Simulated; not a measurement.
# Mg2I6P2, ωPBEh: a self-consistent calculation at fixed positions

Program: an electronic-structure code (development build), plane waves with its own PAW datasets. The cell is a known structure type with other elements put in, at an estimated volume. It was generated, and needn't be a real material.

## Input

Lengths are in Å, energies in eV and positions fractional. Keys for the starting density, mixing and convergence are left out.

```yaml
crystal:
  lattice:
    - [7.219702, 0.0, 0.0]
    - [-3.609851, 6.252449, 0.0]
    - [0.0, -4.168296, 7.588726]
  atoms:
    - { symbol: Mg, position: [0.16788, 0.33576, 0.50364] }
    - { symbol: Mg, position: [0.83212, 0.66424, 0.49636] }
    - { symbol: I, position: [0.41104, 0.15724, 0.24522] }
    - { symbol: I, position: [0.08798, 0.49902, 0.24522] }
    - { symbol: I, position: [0.7462, 0.83418, 0.24522] }
    - { symbol: I, position: [0.58896, 0.84276, 0.75478] }
    - { symbol: I, position: [0.91202, 0.50098, 0.75478] }
    - { symbol: I, position: [0.2538, 0.16582, 0.75478] }
    - { symbol: P, position: [0.44516, 0.89032, 0.33548] }
    - { symbol: P, position: [0.55484, 0.10968, 0.66452] }
kpoints:
  mp_grid: { grid: [2, 2, 1], shift: [0, 0, 0] }
magnetization:
  spin_polarized: false
scf:
  occupations: { method: cold, width: 0.0263 }
hamiltonian:
  pseudopotentials: { kind: paw }
  xc: wpbeh
basis:
  ecutwfc: 420
```

## Result

The hybrid ran on the mesh above. Its free energy and density were then corrected to a 3×4×3 mesh, by adding the change that a PBE run showed between the two meshes.

- Free energy: -50443.9410 eV per cell, -5044.3941 eV per atom (its zero depends on the PAW datasets)
- Valence electrons: 132
- k-points at the start of the run: 4
- Spin: not polarised

Electrons near each atom are the smooth valence density's integral over a sphere (radii in Å: Mg 1.40, I 1.40, P 1.39). The spheres may overlap, only waves up to 11 Å⁻¹ are summed, and the values aren't ionic charges.

| Atom | Electrons |
|---|---|
| Mg 1 | 8.67 |
| Mg 2 | 8.67 |
| I 3 | 15.13 |
| I 4 | 15.13 |
| I 5 | 15.13 |
| I 6 | 15.13 |
| I 7 | 15.13 |
| I 8 | 15.13 |
| P 9 | 4.58 |
| P 10 | 4.58 |

Long-wave Fourier components of the smooth valence density, as its integral over the cell times exp(-iG·r), in electrons:

| h k l | d, Å | Re | Im |
|---|---|---|---|
| 0 0 1 | 7.589 | -19.8 | 0.00 |
| 0 1 -1 | 6.029 | 0.93 | 0.00 |
| 1 0 0 | 6.029 | 0.93 | 0.00 |
| 1 -1 0 | 6.029 | 0.91 | 0.00 |
| 0 1 0 | 5.480 | -1.68 | 0.00 |
| 1 0 -1 | 5.480 | -1.67 | 0.00 |
| 1 -1 1 | 5.480 | -1.67 | 0.00 |
| 0 1 -2 | 4.209 | -7.75 | 0.00 |
| 1 0 1 | 4.209 | -7.75 | 0.00 |
| 1 -1 -1 | 4.209 | -7.76 | 0.00 |
| 0 0 2 | 3.794 | -59.0 | 0.00 |
| 0 1 1 | 3.681 | 9.31 | 0.00 |
| 1 0 -2 | 3.681 | 9.31 | 0.00 |
| 1 -1 2 | 3.681 | 9.30 | 0.00 |

This state isn't known to be the ground state.
